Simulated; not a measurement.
# Sm2RhPd3Tl3, r2SCAN: a self-consistent calculation at fixed positions

Program: an electronic-structure code (development build), plane waves with its own PAW datasets. The cell is a crystal's, with a point defect. It was generated, and needn't be a real material.

## Input

Lengths are in Å, energies in eV and positions fractional. Keys for the starting density, mixing and convergence are left out.

```yaml
crystal:
  lattice:
    - [7.420681, -0.011867, 0.015553]
    - [-3.720618, 6.472709, -0.011053]
    - [0.007674, -0.001867, 3.650066]
  atoms:
    - { symbol: Sm, position: [0.569586, 0.988458, 0.44857] }
    - { symbol: Rh, position: [0.412774, 0.420349, 0.483787] }
    - { symbol: Sm, position: [0.025785, 0.596653, 0.552767] }
    - { symbol: Pd, position: [0.028253, 0.013243, 0.483001] }
    - { symbol: Tl, position: [0.242018, 0.980978, 0.965569] }
    - { symbol: Tl, position: [0.762415, 0.754835, 0.96604] }
    - { symbol: Tl, position: [0.989368, 0.221102, 0.037687] }
    - { symbol: Pd, position: [0.35026, 0.713813, 0.941603] }
    - { symbol: Pd, position: [0.659565, 0.31511, 0.011036] }
kpoints:
  mp_grid: { grid: [3, 3, 5], shift: [0.0, 0.5, 0.5] }
magnetization:
  spin_polarized: false
scf:
  occupations: { method: fermi_dirac }
  lower_state_search: standard
hamiltonian:
  pseudopotentials: { kind: paw }
  xc: r2scan
basis:
  ecutwfc: 500
```

## Result

- Free energy: -78254.1721 eV per cell, -8694.9080 eV per atom (its zero depends on the PAW datasets)
- Energy extrapolated to zero smearing: -78253.9576 eV per cell
- Valence electrons: 142
- k-points at the start of the run: 23
- Spin: not polarised

Electrons near each atom are the smooth valence density's integral over a sphere (radii in Å: Sm 1.40, Rh 1.40, Pd 1.40, Tl 1.40). The spheres may overlap, only waves up to 11 Å⁻¹ are summed, and the values aren't ionic charges.

| Atom | Electrons |
|---|---|
| Sm 1 | 14.00 |
| Rh 2 | 15.89 |
| Sm 3 | 13.90 |
| Pd 4 | 17.90 |
| Tl 5 | 11.82 |
| Tl 6 | 11.52 |
| Tl 7 | 11.65 |
| Pd 8 | 17.70 |
| Pd 9 | 17.37 |

Long-wave Fourier components of the smooth valence density, as its integral over the cell times exp(-iG·r), in electrons:

| h k l | d, Å | Re | Im |
|---|---|---|---|
| 0 1 0 | 6.467 | 8.44 | 2.47 |
| 1 -1 0 | 6.445 | -0.84 | -1.81 |
| 1 0 0 | 6.428 | -1.81 | -5.98 |
| 1 -2 0 | 3.733 | 14.0 | 9.63 |
| 1 1 0 | 3.723 | 22.9 | -0.43 |
| 2 -1 0 | 3.710 | 18.7 | -4.24 |
| 0 0 1 | 3.650 | 5.08 | 2.86 |
| 0 2 0 | 3.233 | 3.94 | 3.45 |
| 2 -2 0 | 3.223 | 20.6 | -0.63 |
| 2 0 0 | 3.214 | 15.1 | -2.24 |
| 1 -1 1 | 3.182 | -12.8 | -5.55 |
| 0 1 -1 | 3.180 | 8.05 | 6.71 |
| 1 0 1 | 3.178 | -3.00 | 8.90 |
| 0 1 1 | 3.177 | -13.3 | -3.27 |

This state isn't known to be the ground state.
